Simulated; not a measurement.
# Y4Pd4Pb2, PBE: a self-consistent calculation at fixed positions

Program: an electronic-structure code (development build), plane waves with its own PAW datasets. The cell is strained, with displaced atoms. It was generated, and needn't be a real material.

## Input

Lengths are in Å, energies in eV and positions fractional. Keys for the starting density, mixing and convergence are left out.

```yaml
crystal:
  lattice:
    - [7.721761, 0.315557, 0.119038]
    - [0.315557, 7.371835, 0.060074]
    - [0.056665, 0.028597, 3.719131]
  atoms:
    - { symbol: "Y", position: [0.156955, 0.65067, 0.447076] }
    - { symbol: "Y", position: [0.349241, 0.140762, 0.566806] }
    - { symbol: "Y", position: [0.799693, 0.305266, 0.506937] }
    - { symbol: "Y", position: [0.680899, 0.844068, 0.554425] }
    - { symbol: Pd, position: [0.405161, 0.845275, 0.955857] }
    - { symbol: Pd, position: [0.117263, 0.358343, 0.970998] }
    - { symbol: Pd, position: [0.605638, 0.125628, 0.980874] }
    - { symbol: Pd, position: [0.88465, 0.607894, 0.027449] }
    - { symbol: Pb, position: [0.977699, 0.989732, 0.053256] }
    - { symbol: Pb, position: [0.537285, 0.508883, 0.020216] }
kpoints:
  mp_grid: { grid: [3, 3, 5], shift: [0.5, 0.5, 0.5] }
magnetization:
  spin_polarized: false
scf:
  occupations: { method: fermi_dirac }
  lower_state_search: "off"
hamiltonian:
  pseudopotentials: { kind: paw }
  xc: pbe
basis:
  ecutwfc: 420
```

## Result

- Free energy: -67104.5129 eV per cell, -6710.4513 eV per atom (its zero depends on the PAW datasets)
- Energy extrapolated to zero smearing: -67104.4366 eV per cell
- Valence electrons: 144
- k-points at the start of the run: 23
- Spin: not polarised

Electrons near each atom are the smooth valence density's integral over a sphere (radii in Å: Y 1.40, Pd 1.40, Pb 1.40). The spheres may overlap, only waves up to 11 Å⁻¹ are summed, and the values aren't ionic charges.

| Atom | Electrons |
|---|---|
| Y 1 | 8.94 |
| Y 2 | 9.10 |
| Y 3 | 9.02 |
| Y 4 | 9.14 |
| Pd 5 | 17.57 |
| Pd 6 | 17.45 |
| Pd 7 | 17.68 |
| Pd 8 | 17.56 |
| Pb 9 | 12.19 |
| Pb 10 | 12.25 |

Long-wave Fourier components of the smooth valence density, as its integral over the cell times exp(-iG·r), in electrons:

| h k l | d, Å | Re | Im |
|---|---|---|---|
| 1 0 0 | 7.699 | -3.29 | 7.49 |
| 0 1 0 | 7.352 | 0.18 | 0.25 |
| 1 1 0 | 5.553 | -18.3 | -0.66 |
| 1 -1 0 | 5.109 | -19.5 | 1.94 |
| 2 0 0 | 3.849 | 14.2 | -3.26 |
| 0 0 1 | 3.717 | 45.8 | 4.36 |
| 0 2 0 | 3.676 | 2.35 | -3.01 |
| 2 1 0 | 3.533 | -17.5 | 9.30 |
| 1 2 0 | 3.430 | 16.4 | 6.59 |
| 1 0 1 | 3.387 | 1.91 | -6.90 |
| 0 1 1 | 3.336 | 0.13 | 6.08 |
| 1 0 -1 | 3.309 | -3.95 | 11.0 |
| 2 -1 0 | 3.299 | 23.2 | 1.60 |
| 0 1 -1 | 3.299 | -7.04 | -4.39 |

This state isn't known to be the ground state.
